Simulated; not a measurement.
# O6Tb2W6, a composed functional: a self-consistent calculation at fixed positions

Program: an electronic-structure code (development build), plane waves with its own PAW datasets. The cell is disordered. It was generated, and needn't be a real material.

## Input

Lengths are in Å, energies in eV and positions fractional. Keys for the starting density, mixing and convergence are left out.

```yaml
crystal:
  lattice:
    - [5.219013, -0.34333, -1.33844]
    - [0.643159, 6.293142, -0.082505]
    - [-0.825875, -0.765994, 6.041783]
  atoms:
    - { symbol: O, position: [0.16394, 0.352956, 0.376508] }
    - { symbol: O, position: [0.788319, 0.510858, 0.072571] }
    - { symbol: O, position: [0.979746, 0.718188, 0.123824] }
    - { symbol: O, position: [0.333441, 0.039488, 0.217195] }
    - { symbol: O, position: [0.214317, 0.99474, 0.577128] }
    - { symbol: O, position: [0.711898, 0.270025, 0.954798] }
    - { symbol: Tb, position: [0.462431, 0.383945, 0.188032] }
    - { symbol: Tb, position: [0.683502, 0.606498, 0.698033] }
    - { symbol: W, position: [0.55109, 0.15702, 0.582634] }
    - { symbol: W, position: [0.451481, 0.94375, 0.91948] }
    - { symbol: W, position: [0.064438, 0.673709, 0.483087] }
    - { symbol: W, position: [0.961698, 0.006406, 0.921868] }
    - { symbol: W, position: [0.85236, 0.053896, 0.318741] }
    - { symbol: W, position: [0.119237, 0.326905, 0.703799] }
kpoints:
  mp_grid: { grid: [4, 3, 3], shift: [0.0, 0.5, 0.5] }
magnetization:
  spin_polarized: false
scf:
  occupations: { method: fermi_dirac, width: 0.0249 }
  lower_state_search: "off"
hamiltonian:
  pseudopotentials: { kind: paw }
  xc:
    exchange: { pbe: { weight: 1.0, kappa: 0.885, mu: 0.2182 } }
    correlation: pbesol
total_charge: -1
basis:
  ecutwfc: 420
```

## Result

- Free energy: -85682.7092 eV per cell, -6120.1935 eV per atom (its zero depends on the PAW datasets)
- Energy extrapolated to zero smearing: -85682.6596 eV per cell
- Valence electrons: 159
- k-points at the start of the run: 19
- Spin: not polarised

Electrons near each atom are the smooth valence density's integral over a sphere (radii in Å: O 0.95, Tb 1.40, W 1.40). The spheres may overlap, only waves up to 11 Å⁻¹ are summed, and the values aren't ionic charges.

| Atom | Electrons |
|---|---|
| O 1 | 5.70 |
| O 2 | 5.68 |
| O 3 | 5.65 |
| O 4 | 5.72 |
| O 5 | 5.85 |
| O 6 | 5.74 |
| Tb 7 | 17.31 |
| Tb 8 | 17.33 |
| W 9 | 12.80 |
| W 10 | 12.76 |
| W 11 | 12.55 |
| W 12 | 12.72 |
| W 13 | 12.73 |
| W 14 | 12.67 |

Long-wave Fourier components of the smooth valence density, as its integral over the cell times exp(-iG·r), in electrons:

| h k l | d, Å | Re | Im |
|---|---|---|---|
| 0 1 0 | 6.253 | 4.58 | -16.3 |
| 0 0 1 | 5.658 | -1.91 | 5.16 |
| 1 0 0 | 5.024 | -0.42 | 7.14 |
| 1 0 -1 | 4.703 | -1.49 | 9.80 |
| 0 1 -1 | 4.540 | 14.7 | -1.05 |
| 1 1 -1 | 3.963 | -18.0 | 5.53 |
| 1 -1 0 | 3.952 | 10.4 | -20.2 |
| 0 1 1 | 3.919 | -1.43 | 0.97 |
| 1 1 0 | 3.882 | -3.36 | 7.45 |
| 1 -1 -1 | 3.582 | 7.87 | 0.20 |
| 1 0 1 | 3.219 | -14.2 | 9.17 |
| 0 2 0 | 3.127 | 14.8 | -5.90 |
| 1 -1 1 | 2.980 | -0.92 | -5.61 |
| 1 0 -2 | 2.971 | 9.26 | -15.7 |

This state isn't known to be the ground state.
